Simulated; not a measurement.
# Yb2Au2In8, PBE: a self-consistent calculation at fixed positions

Program: an electronic-structure code (development build), plane waves with its own PAW datasets. The cell is a known structure type with other elements put in, then strained and with its atoms displaced. It was generated, and needn't be a real material.

## Input

Lengths are in Å, energies in eV and positions fractional. Keys for the starting density, mixing and convergence are left out.

```yaml
crystal:
  lattice:
    - [4.633756, -0.016927, 0.012158]
    - [2.348185, -8.536072, 0.032291]
    - [-0.01991, 0.023209, -7.546964]
  atoms:
    - { symbol: Yb, position: [0.424581, 0.279885, 0.753359] }
    - { symbol: Yb, position: [0.66244, 0.766528, 0.242717] }
    - { symbol: Au, position: [0.736058, 0.553462, 0.744997] }
    - { symbol: Au, position: [0.28645, 0.459686, 0.285884] }
    - { symbol: In, position: [0.198972, 0.665081, 0.005595] }
    - { symbol: In, position: [0.730241, 0.356632, 0.433773] }
    - { symbol: In, position: [0.810434, 0.413101, 0.025564] }
    - { symbol: In, position: [0.21086, 0.642322, 0.505438] }
    - { symbol: In, position: [0.611468, 0.852481, 0.734989] }
    - { symbol: In, position: [0.410505, 0.115019, 0.270647] }
    - { symbol: In, position: [0.949165, 0.019662, 0.024881] }
    - { symbol: In, position: [0.968974, 0.991731, 0.509798] }
kpoints:
  mp_grid: { grid: [4, 2, 3], shift: [0.5, 0.0, 0.0] }
magnetization:
  spin_polarized: false
scf:
  occupations: { method: fermi_dirac }
  lower_state_search: "off"
hamiltonian:
  pseudopotentials: { kind: paw }
  xc: pbe
basis:
  ecutwfc: 420
```

## Result

- Free energy: -98671.2321 eV per cell, -8222.6027 eV per atom (its zero depends on the PAW datasets)
- Energy extrapolated to zero smearing: -98671.1219 eV per cell
- Valence electrons: 190
- k-points at the start of the run: 12
- Spin: not polarised

Electrons near each atom are the smooth valence density's integral over a sphere (radii in Å: Yb 1.40, Au 1.40, In 1.40). The spheres may overlap, only waves up to 11 Å⁻¹ are summed, and the values aren't ionic charges.

| Atom | Electrons |
|---|---|
| Yb 1 | 21.98 |
| Yb 2 | 22.08 |
| Au 3 | 18.02 |
| Au 4 | 18.31 |
| In 5 | 11.52 |
| In 6 | 11.76 |
| In 7 | 11.62 |
| In 8 | 11.79 |
| In 9 | 11.49 |
| In 10 | 11.47 |
| In 11 | 11.39 |
| In 12 | 11.45 |

Long-wave Fourier components of the smooth valence density, as its integral over the cell times exp(-iG·r), in electrons:

| h k l | d, Å | Re | Im |
|---|---|---|---|
| 0 1 0 | 8.527 | -27.1 | 6.56 |
| 0 0 1 | 7.547 | -4.86 | -7.24 |
| 0 1 -1 | 5.669 | -11.3 | 7.19 |
| 0 1 1 | 5.634 | 12.3 | -1.97 |
| 1 1 0 | 4.480 | -4.89 | 15.0 |
| 1 0 0 | 4.463 | -21.4 | 14.4 |
| 0 2 0 | 4.264 | 0.61 | 7.53 |
| 1 1 -1 | 3.864 | -5.60 | -12.4 |
| 1 0 -1 | 3.848 | 14.6 | 9.75 |
| 1 1 1 | 3.841 | -2.12 | -3.83 |
| 1 0 1 | 3.836 | -2.09 | -0.55 |
| 0 0 2 | 3.773 | -30.6 | 3.54 |
| 0 2 -1 | 3.722 | -0.12 | 1.26 |
| 0 2 1 | 3.703 | -1.73 | -7.05 |

This state isn't known to be the ground state.
